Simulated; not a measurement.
# TaAl3Ga4Sb4, r2SCAN: a self-consistent calculation at fixed positions

Program: an electronic-structure code (development build), plane waves with its own PAW datasets. The cell is a stack of two films. It was generated, and needn't be a real material.

## Input

Lengths are in Å, energies in eV and positions fractional. Keys for the starting density, mixing and convergence are left out.

```yaml
crystal:
  lattice:
    - [4.692372, -0.024242, -0.014348]
    - [1.828857, -3.71402, 0.001697]
    - [-0.05376, -0.034841, 17.471386]
  atoms:
    - { symbol: Ta, position: [0.057708, 0.073847, 0.129579] }
    - { symbol: Al, position: [0.877803, 0.673021, 0.02472] }
    - { symbol: Al, position: [0.648311, 0.790091, 0.183793] }
    - { symbol: Al, position: [0.460394, 0.386687, 0.079607] }
    - { symbol: Ga, position: [0.869758, 0.922955, 0.306388] }
    - { symbol: Ga, position: [0.215781, 0.241542, 0.493537] }
    - { symbol: Ga, position: [0.541676, 0.585178, 0.685415] }
    - { symbol: Ga, position: [0.872656, 0.907398, 0.873354] }
    - { symbol: Sb, position: [0.218317, 0.248328, 0.350367] }
    - { symbol: Sb, position: [0.552932, 0.577799, 0.53736] }
    - { symbol: Sb, position: [0.878508, 0.910371, 0.730433] }
    - { symbol: Sb, position: [0.200279, 0.255073, 0.923405] }
kpoints:
  mp_grid: { grid: [4, 5, 1], shift: [0.0, 0.0, 0.0] }
magnetization:
  spin_polarized: false
scf:
  occupations: { method: fermi_dirac, width: 0.0687 }
  lower_state_search: "off"
hamiltonian:
  pseudopotentials: { kind: paw }
  xc: r2scan
basis:
  ecutwfc: 500
```

## Result

- Free energy: -52720.6590 eV per cell, -4393.3882 eV per atom (its zero depends on the PAW datasets)
- Energy extrapolated to zero smearing: -52720.6162 eV per cell
- Valence electrons: 134
- k-points at the start of the run: 11
- Spin: not polarised

Electrons near each atom are the smooth valence density's integral over a sphere (radii in Å: Ta 1.40, Al 1.40, Ga 1.40, Sb 1.40). The spheres may overlap, only waves up to 11 Å⁻¹ are summed, and the values aren't ionic charges.

| Atom | Electrons |
|---|---|
| Ta 1 | 11.14 |
| Al 2 | 2.21 |
| Al 3 | 2.14 |
| Al 4 | 2.21 |
| Ga 5 | 12.04 |
| Ga 6 | 12.12 |
| Ga 7 | 12.06 |
| Ga 8 | 12.14 |
| Sb 9 | 13.21 |
| Sb 10 | 13.23 |
| Sb 11 | 13.25 |
| Sb 12 | 13.26 |

Long-wave Fourier components of the smooth valence density, as its integral over the cell times exp(-iG·r), in electrons:

| h k l | d, Å | Re | Im |
|---|---|---|---|
| 0 0 1 | 17.471 | -9.88 | 7.65 |
| 0 0 2 | 8.736 | -1.82 | 10.8 |
| 0 0 3 | 5.824 | 1.46 | 3.98 |
| 0 0 4 | 4.368 | -4.31 | 1.96 |
| 1 0 0 | 4.199 | 17.1 | -4.00 |
| 1 0 -1 | 4.089 | 35.1 | 13.7 |
| 1 0 1 | 4.076 | 5.72 | -7.17 |
| 1 0 -2 | 3.795 | -21.1 | -43.5 |
| 1 0 2 | 3.774 | -1.60 | -4.32 |
| 1 1 0 | 3.722 | -4.36 | 2.05 |
| 0 1 0 | 3.704 | 14.9 | -7.45 |
| 1 1 -1 | 3.642 | 4.52 | 0.63 |
| 1 1 1 | 3.638 | -3.82 | 20.6 |
| 0 1 1 | 3.627 | 0.33 | -8.96 |

This state isn't known to be the ground state.
